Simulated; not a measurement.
# Ca3Li3Na3, PBE: a self-consistent calculation at fixed positions

Program: an electronic-structure code (development build), plane waves with its own PAW datasets. The cell is a known structure type with other elements put in, then strained and with its atoms displaced. It was generated, and needn't be a real material.

## Input

Lengths are in Å, energies in eV and positions fractional. Keys for the starting density, mixing and convergence are left out.

```yaml
crystal:
  lattice:
    - [2.299065, 4.009416, 0.042632]
    - [-2.44785, 4.095317, -0.020451]
    - [0.140541, 0.02853, 10.378753]
  atoms:
    - { symbol: Ca, position: [0.967365, 0.019881, 0.349416] }
    - { symbol: Ca, position: [0.044554, 0.986236, 0.684854] }
    - { symbol: Ca, position: [0.995787, 0.95633, 0.998985] }
    - { symbol: Li, position: [0.687058, 0.630851, 0.200057] }
    - { symbol: Li, position: [0.644411, 0.70325, 0.801563] }
    - { symbol: Li, position: [0.311198, 0.318252, 0.485904] }
    - { symbol: Na, position: [0.361687, 0.307849, 0.152179] }
    - { symbol: Na, position: [0.364048, 0.3021, 0.848643] }
    - { symbol: Na, position: [0.679096, 0.702543, 0.490032] }
kpoints:
  mp_grid: { grid: [5, 4, 2], shift: [0.0, 0.0, 0.5] }
magnetization:
  spin_polarized: false
scf:
  occupations: { method: fermi_dirac }
  lower_state_search: "off"
hamiltonian:
  pseudopotentials: { kind: paw }
  xc: pbe
basis:
  ecutwfc: 420
```

## Result

- Free energy: -10519.6084 eV per cell, -1168.8454 eV per atom (its zero depends on the PAW datasets)
- Energy extrapolated to zero smearing: -10519.5103 eV per cell
- Valence electrons: 66
- k-points at the start of the run: 20
- Spin: not polarised

Electrons near each atom are the smooth valence density's integral over a sphere (radii in Å: Ca 1.40, Li 1.40, Na 1.40). The spheres may overlap, only waves up to 11 Å⁻¹ are summed, and the values aren't ionic charges.

| Atom | Electrons |
|---|---|
| Ca 1 | 8.51 |
| Ca 2 | 8.50 |
| Ca 3 | 8.48 |
| Li 4 | 2.67 |
| Li 5 | 2.74 |
| Li 6 | 2.70 |
| Na 7 | 8.48 |
| Na 8 | 8.52 |
| Na 9 | 8.52 |

Long-wave Fourier components of the smooth valence density, as its integral over the cell times exp(-iG·r), in electrons:

| h k l | d, Å | Re | Im |
|---|---|---|---|
| 0 0 1 | 10.376 | 0.49 | 0.23 |
| 0 0 2 | 5.188 | 1.08 | 3.32 |
| 0 1 0 | 4.160 | 10.3 | -3.52 |
| 1 1 0 | 4.050 | 3.76 | 6.89 |
| 1 0 0 | 4.029 | 4.34 | -3.14 |
| 0 1 -1 | 3.889 | 0.78 | -11.7 |
| 0 1 1 | 3.834 | -1.92 | -7.72 |
| 1 0 1 | 3.790 | 1.26 | -9.28 |
| 1 1 1 | 3.781 | 3.12 | 12.3 |
| 1 1 -1 | 3.765 | 0.56 | 10.9 |
| 1 0 -1 | 3.724 | -5.04 | -9.98 |
| 0 0 3 | 3.459 | -7.58 | -5.40 |
| 0 1 -2 | 3.278 | -0.28 | 6.38 |
| 1 0 2 | 3.223 | -1.63 | 6.66 |

This state isn't known to be the ground state.
